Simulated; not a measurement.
# Rb2Se2S2, a composed functional: a self-consistent calculation at fixed positions

Program: an electronic-structure code (development build), plane waves with its own PAW datasets. The cell is a known structure type with other elements put in, at an estimated volume. It was generated, and needn't be a real material.

## Input

Lengths are in Å, energies in eV and positions fractional. Keys for the starting density, mixing and convergence are left out.

```yaml
crystal:
  lattice:
    - [3.37623, 4.20422, 0.0]
    - [3.37623, -4.20422, 0.0]
    - [0.0, 0.0, -6.983825]
  atoms:
    - { symbol: Rb, position: [0.373, 0.627, 0.75] }
    - { symbol: Rb, position: [0.627, 0.373, 0.25] }
    - { symbol: Se, position: [0.0, 0.0, 0.0] }
    - { symbol: Se, position: [0.0, 0.0, 0.5] }
    - { symbol: S, position: [0.792, 0.208, 0.75] }
    - { symbol: S, position: [0.208, 0.792, 0.25] }
kpoints:
  mp_grid: { grid: [4, 4, 3], shift: [0.5, 0.5, 0.5] }
magnetization:
  spin_polarized: false
scf:
  occupations: { method: cold, width: 0.055 }
  lower_state_search: "off"
hamiltonian:
  pseudopotentials: { kind: paw }
  xc: { exchange: { b88: 0.84, pbe: 0.16 }, correlation: pbesol }
basis:
  ecutwfc: 420
```

## Result

- Free energy: -19358.0488 eV per cell, -3226.3415 eV per atom (its zero depends on the PAW datasets)
- Energy extrapolated to zero smearing: -19358.0489 eV per cell
- Valence electrons: 62
- k-points at the start of the run: 12
- Spin: not polarised

Electrons near each atom are the smooth valence density's integral over a sphere (radii in Å: Rb 1.40, Se 1.40, S 1.32). The spheres may overlap, only waves up to 11 Å⁻¹ are summed, and the values aren't ionic charges.

| Atom | Electrons |
|---|---|
| Rb 1 | 7.44 |
| Rb 2 | 7.44 |
| Se 3 | 14.81 |
| Se 4 | 14.81 |
| S 5 | 5.20 |
| S 6 | 5.20 |

Long-wave Fourier components of the smooth valence density, as its integral over the cell times exp(-iG·r), in electrons:

| h k l | d, Å | Re | Im |
|---|---|---|---|
| 0 1 0 | 5.265 | 21.0 | 0.00 |
| 1 0 0 | 5.265 | 21.0 | 0.00 |
| 1 -1 0 | 4.204 | 18.5 | 0.00 |
| 0 1 1 | 4.204 | -0.63 | 0.00 |
| 0 1 -1 | 4.204 | 0.63 | 0.00 |
| 1 0 1 | 4.204 | 0.63 | 0.00 |
| 1 0 -1 | 4.204 | -0.63 | 0.00 |
| 1 -1 1 | 3.602 | -13.4 | 0.00 |
| 1 -1 -1 | 3.602 | 13.4 | 0.00 |
| 0 0 2 | 3.492 | 7.18 | 0.00 |
| 1 1 0 | 3.376 | 38.7 | 0.00 |
| 0 1 2 | 2.910 | 25.7 | 0.00 |
| 0 1 -2 | 2.910 | 25.7 | 0.00 |
| 1 0 2 | 2.910 | 25.7 | 0.00 |

This state isn't known to be the ground state.
